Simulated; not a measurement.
# PdHf2, HSE06: a self-consistent calculation at fixed positions

Program: an electronic-structure code (development build), plane waves with its own PAW datasets. The cell is strained, with displaced atoms. It was generated, and needn't be a real material.

## Input

Lengths are in Å, energies in eV and positions fractional. Keys for the starting density, mixing and convergence are left out.

```yaml
crystal:
  lattice:
    - [-0.151537, 3.224997, 0.089347]
    - [3.364816, -0.151537, 0.00621]
    - [1.596076, 1.384735, -5.604342]
  atoms:
    - { symbol: Pd, position: [0.018193, 0.98613, 0.989709], spin: 1.0 }
    - { symbol: Hf, position: [0.32226, 0.302998, 0.34753] }
    - { symbol: Hf, position: [0.684026, 0.741045, 0.649526] }
kpoints:
  mp_grid: { grid: [4, 3, 2], shift: [0, 0, 0] }
magnetization:
  spin_polarized: true
scf:
  occupations: { method: cold, width: 0.2459 }
hamiltonian:
  pseudopotentials: { kind: paw }
  xc: hse06
basis:
  ecutwfc: 420
```

## Result

The hybrid ran on the mesh above. Its free energy and density were then corrected to a 6×6×3 mesh, by adding the change that a PBE run showed between the two meshes.

- Free energy: -38418.9801 eV per cell, -12806.3267 eV per atom (its zero depends on the PAW datasets)
- Valence electrons: 70
- k-points at the start of the run: 14
- Spin: collinear, with every site's spin moment under 0.01 μB

Electrons near each atom are the smooth valence density's integral over a sphere (radii in Å: Pd 1.40, Hf 1.40). The spheres may overlap, only waves up to 11 Å⁻¹ are summed, and the values aren't ionic charges.

| Atom | Electrons |
|---|---|
| Pd 1 | 17.28 |
| Hf 2 | 24.02 |
| Hf 3 | 24.05 |

Long-wave Fourier components of the smooth valence density, as its integral over the cell times exp(-iG·r), in electrons:

| h k l | d, Å | Re | Im |
|---|---|---|---|
| 0 0 1 | 5.646 | -10.9 | 0.78 |
| 0 1 0 | 3.222 | 5.43 | 2.05 |
| 0 1 1 | 3.208 | -12.4 | 5.06 |
| 1 0 0 | 3.134 | -2.93 | -1.08 |
| 1 0 1 | 3.045 | -5.33 | -0.41 |
| 0 0 2 | 2.823 | 0.53 | 1.26 |
| 0 1 -1 | 2.513 | 37.2 | -3.84 |
| 1 0 -1 | 2.512 | 39.5 | -2.63 |
| 0 1 2 | 2.495 | 39.4 | -1.47 |
| 1 -1 0 | 2.434 | 37.7 | 1.48 |
| 1 0 2 | 2.379 | 38.1 | 0.11 |
| 1 -1 -1 | 2.265 | -1.74 | -3.43 |
| 1 1 1 | 2.220 | 33.9 | -3.49 |
| 1 -1 1 | 2.206 | -11.7 | -3.74 |

This state isn't known to be the ground state.
